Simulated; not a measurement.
# La6Ga2Sn, PBE: a self-consistent calculation at fixed positions

Program: an electronic-structure code (development build), plane waves with its own PAW datasets. The cell is a crystal's, with a point defect. It was generated, and needn't be a real material.

## Input

Lengths are in Å, energies in eV and positions fractional. Keys for the starting density, mixing and convergence are left out.

```yaml
crystal:
  lattice:
    - [11.893278, 0.015402, 0.151018]
    - [0.007701, 5.842938, 0.092254]
    - [0.075509, 0.092254, 6.006581]
  atoms:
    - { symbol: La, position: [0.002034, 0.496545, 0.501941] }
    - { symbol: La, position: [0.497042, 0.507951, 0.493178] }
    - { symbol: La, position: [0.248185, 0.999018, 0.501489] }
    - { symbol: La, position: [0.759451, 0.013048, 0.500462] }
    - { symbol: La, position: [0.248571, 0.492663, 0.977865] }
    - { symbol: La, position: [0.746179, 0.470821, 0.023177] }
    - { symbol: Ga, position: [0.993361, 0.012029, 0.989532] }
    - { symbol: Ga, position: [0.493414, 0.99777, 0.001863] }
    - { symbol: Sn, position: [0.271077, 0.99553, 0.985288] }
kpoints:
  mp_grid: { grid: [2, 3, 3], shift: [0.5, 0.0, 0.5] }
magnetization:
  spin_polarized: false
scf:
  occupations: { method: fermi_dirac }
  lower_state_search: "off"
hamiltonian:
  pseudopotentials: { kind: paw }
  xc: pbe
basis:
  ecutwfc: 420
```

## Result

- Free energy: -51087.4684 eV per cell, -5676.3854 eV per atom (its zero depends on the PAW datasets)
- Energy extrapolated to zero smearing: -51087.1787 eV per cell
- Valence electrons: 106
- k-points at the start of the run: 9
- Spin: not polarised

Electrons near each atom are the smooth valence density's integral over a sphere (radii in Å: La 1.40, Ga 1.40, Sn 1.40). The spheres may overlap, only waves up to 11 Å⁻¹ are summed, and the values aren't ionic charges.

| Atom | Electrons |
|---|---|
| La 1 | 8.09 |
| La 2 | 8.08 |
| La 3 | 8.21 |
| La 4 | 8.08 |
| La 5 | 8.24 |
| La 6 | 8.08 |
| Ga 7 | 11.54 |
| Ga 8 | 11.65 |
| Sn 9 | 12.54 |

Long-wave Fourier components of the smooth valence density, as its integral over the cell times exp(-iG·r), in electrons:

| h k l | d, Å | Re | Im |
|---|---|---|---|
| 1 0 0 | 11.890 | -1.20 | -13.7 |
| 0 0 1 | 6.003 | 18.9 | 1.55 |
| 2 0 0 | 5.945 | -4.62 | 5.42 |
| 0 1 0 | 5.841 | 19.3 | -2.65 |
| 1 0 1 | 5.414 | 1.06 | -10.1 |
| 1 0 -1 | 5.305 | -5.48 | -12.4 |
| 1 1 0 | 5.247 | 1.15 | -12.7 |
| 1 -1 0 | 5.238 | -2.99 | -9.53 |
| 2 0 1 | 4.278 | -1.47 | 2.80 |
| 0 1 1 | 4.253 | 19.3 | 0.39 |
| 2 0 -1 | 4.172 | -0.53 | 3.99 |
| 2 1 0 | 4.171 | -1.04 | 6.43 |
| 2 -1 0 | 4.162 | -0.95 | 4.23 |
| 0 1 -1 | 4.123 | 19.5 | -3.21 |

This state isn't known to be the ground state.
